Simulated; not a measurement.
# Sm2Se8Ge2K2, PBE: a self-consistent calculation at fixed positions

Program: an electronic-structure code (development build), plane waves with its own PAW datasets. The cell is strained, with displaced atoms. It was generated, and needn't be a real material.

## Input

Lengths are in Å, energies in eV and positions fractional. Keys for the starting density, mixing and convergence are left out.

```yaml
crystal:
  lattice:
    - [6.692873, -0.014875, -0.002074]
    - [-0.015357, 6.941405, 0.006505]
    - [-2.771182, 0.01407, 8.405501]
  atoms:
    - { symbol: Sm, position: [0.294154, 0.345771, 0.470323] }
    - { symbol: Sm, position: [0.75465, 0.8198, 0.554305] }
    - { symbol: Se, position: [0.486147, 0.045285, 0.704098] }
    - { symbol: Se, position: [0.484588, 0.504132, 0.25911] }
    - { symbol: Se, position: [0.527366, 0.530702, 0.717661] }
    - { symbol: Se, position: [0.467488, 0.007236, 0.265981] }
    - { symbol: Ge, position: [0.269979, 0.737342, 0.646732] }
    - { symbol: Ge, position: [0.735463, 0.257018, 0.346772] }
    - { symbol: Se, position: [0.957551, 0.256609, 0.147241] }
    - { symbol: Se, position: [0.07631, 0.745822, 0.866698] }
    - { symbol: Se, position: [0.072769, 0.749337, 0.424487] }
    - { symbol: Se, position: [0.967778, 0.21083, 0.580564] }
    - { symbol: K, position: [0.705404, 0.805209, 0.026144] }
    - { symbol: K, position: [0.266405, 0.292767, 0.939676] }
kpoints:
  mp_grid: { grid: [3, 3, 2], shift: [0.0, 0.0, 0.0] }
magnetization:
  spin_polarized: false
scf:
  occupations: { method: fermi_dirac }
  lower_state_search: "off"
hamiltonian:
  pseudopotentials: { kind: paw }
  xc: pbe
basis:
  ecutwfc: 420
```

## Result

- Free energy: -71909.8998 eV per cell, -5136.4214 eV per atom (its zero depends on the PAW datasets)
- Energy extrapolated to zero smearing: -71909.0885 eV per cell
- Valence electrons: 206
- k-points at the start of the run: 10
- Spin: not polarised

Electrons near each atom are the smooth valence density's integral over a sphere (radii in Å: Sm 1.40, Se 1.40, Ge 1.40, K 1.40). The spheres may overlap, only waves up to 11 Å⁻¹ are summed, and the values aren't ionic charges.

| Atom | Electrons |
|---|---|
| Sm 1 | 13.79 |
| Sm 2 | 13.67 |
| Se 3 | 15.06 |
| Se 4 | 15.07 |
| Se 5 | 15.30 |
| Se 6 | 14.99 |
| Ge 7 | 13.67 |
| Ge 8 | 13.17 |
| Se 9 | 14.89 |
| Se 10 | 14.92 |
| Se 11 | 15.46 |
| Se 12 | 15.22 |
| K 13 | 7.84 |
| K 14 | 7.84 |

Long-wave Fourier components of the smooth valence density, as its integral over the cell times exp(-iG·r), in electrons:

| h k l | d, Å | Re | Im |
|---|---|---|---|
| 0 0 1 | 8.405 | -44.8 | 2.22 |
| 0 1 0 | 6.941 | -0.66 | -0.32 |
| 1 0 0 | 6.356 | -12.1 | -9.25 |
| 1 0 -1 | 6.066 | -10.9 | 1.24 |
| 0 1 1 | 5.357 | -31.2 | 3.40 |
| 0 1 -1 | 5.347 | 27.8 | -2.82 |
| 1 -1 0 | 4.696 | -3.45 | 10.6 |
| 1 1 0 | 4.679 | 12.0 | 13.1 |
| 1 -1 -1 | 4.579 | -3.02 | -8.99 |
| 1 1 -1 | 4.557 | -4.14 | -8.75 |
| 1 0 1 | 4.444 | 18.2 | 2.25 |
| 0 0 2 | 4.202 | -16.0 | -9.07 |
| 1 0 -2 | 4.155 | 39.3 | -5.98 |
| 1 -1 1 | 3.745 | 8.79 | 2.11 |

This state isn't known to be the ground state.
